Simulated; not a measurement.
# Pb4Ni6S4, PBE: a self-consistent calculation at fixed positions

Program: an electronic-structure code (development build), plane waves with its own PAW datasets. The cell is a slab in vacuum. It was generated, and needn't be a real material.

## Input

Lengths are in Å, energies in eV and positions fractional. Keys for the starting density, mixing and convergence are left out.

```yaml
crystal:
  lattice:
    - [5.618068, 0.0, 0.0]
    - [2.85126, -4.892387, 0.0]
    - [0.0, 0.0, 18.139982]
  atoms:
    - { symbol: Pb, position: [0.872101, 0.894911, 0.087699] }
    - { symbol: Pb, position: [0.496816, 0.588101, 0.349204] }
    - { symbol: Pb, position: [0.182621, 0.245895, 0.217066] }
    - { symbol: Pb, position: [0.782272, 0.932813, 0.477969] }
    - { symbol: Ni, position: [0.683206, 0.242317, 0.216316] }
    - { symbol: Ni, position: [0.2863, 0.924918, 0.480646] }
    - { symbol: Ni, position: [0.181055, 0.730816, 0.216995] }
    - { symbol: Ni, position: [0.780149, 0.437028, 0.480036] }
    - { symbol: Ni, position: [0.681876, 0.73363, 0.214524] }
    - { symbol: Ni, position: [0.281843, 0.430663, 0.480135] }
    - { symbol: S, position: [0.22497, 0.227165, 0.047861] }
    - { symbol: S, position: [0.825517, 0.921655, 0.307334] }
    - { symbol: S, position: [0.544233, 0.57094, 0.122795] }
    - { symbol: S, position: [0.138051, 0.263679, 0.385796] }
kpoints:
  mp_grid: { grid: [4, 4, 1], shift: [0.5, 0.0, 0.0] }
magnetization:
  spin_polarized: false
scf:
  occupations: { method: fermi_dirac }
  lower_state_search: "off"
hamiltonian:
  pseudopotentials: { kind: paw }
  xc: pbe
basis:
  ecutwfc: 420
```

## Result

- Free energy: -86271.3216 eV per cell, -6162.2373 eV per atom (its zero depends on the PAW datasets)
- Energy extrapolated to zero smearing: -86271.0910 eV per cell
- Valence electrons: 188
- k-points at the start of the run: 8
- Spin: not polarised

Electrons near each atom are the smooth valence density's integral over a sphere (radii in Å: Pb 1.40, Ni 1.38, S 1.32). The spheres may overlap, only waves up to 11 Å⁻¹ are summed, and the values aren't ionic charges.

| Atom | Electrons |
|---|---|
| Pb 1 | 11.83 |
| Pb 2 | 11.92 |
| Pb 3 | 11.97 |
| Pb 4 | 11.96 |
| Ni 5 | 17.62 |
| Ni 6 | 17.31 |
| Ni 7 | 17.52 |
| Ni 8 | 17.32 |
| Ni 9 | 17.68 |
| Ni 10 | 17.36 |
| S 11 | 4.99 |
| S 12 | 5.31 |
| S 13 | 5.24 |
| S 14 | 5.27 |

Long-wave Fourier components of the smooth valence density, as its integral over the cell times exp(-iG·r), in electrons:

| h k l | d, Å | Re | Im |
|---|---|---|---|
| 0 0 1 | 18.140 | -45.4 | -108 |
| 0 0 2 | 9.070 | 6.80 | -9.24 |
| 0 0 3 | 6.047 | -76.9 | 2.30 |
| 0 1 0 | 4.892 | -8.44 | 11.1 |
| 1 1 0 | 4.890 | 11.3 | 0.32 |
| 1 0 0 | 4.854 | -5.73 | 4.44 |
| 0 1 1 | 4.724 | 25.7 | 9.58 |
| 0 1 -1 | 4.724 | 1.96 | -0.74 |
| 1 1 1 | 4.722 | -0.17 | 3.72 |
| 1 1 -1 | 4.722 | -7.28 | 25.9 |
| 1 0 1 | 4.689 | 17.4 | 16.7 |
| 1 0 -1 | 4.689 | -0.80 | 4.93 |
| 0 0 4 | 4.535 | 67.8 | 49.6 |
| 0 1 2 | 4.306 | 6.10 | -20.3 |

This state isn't known to be the ground state.
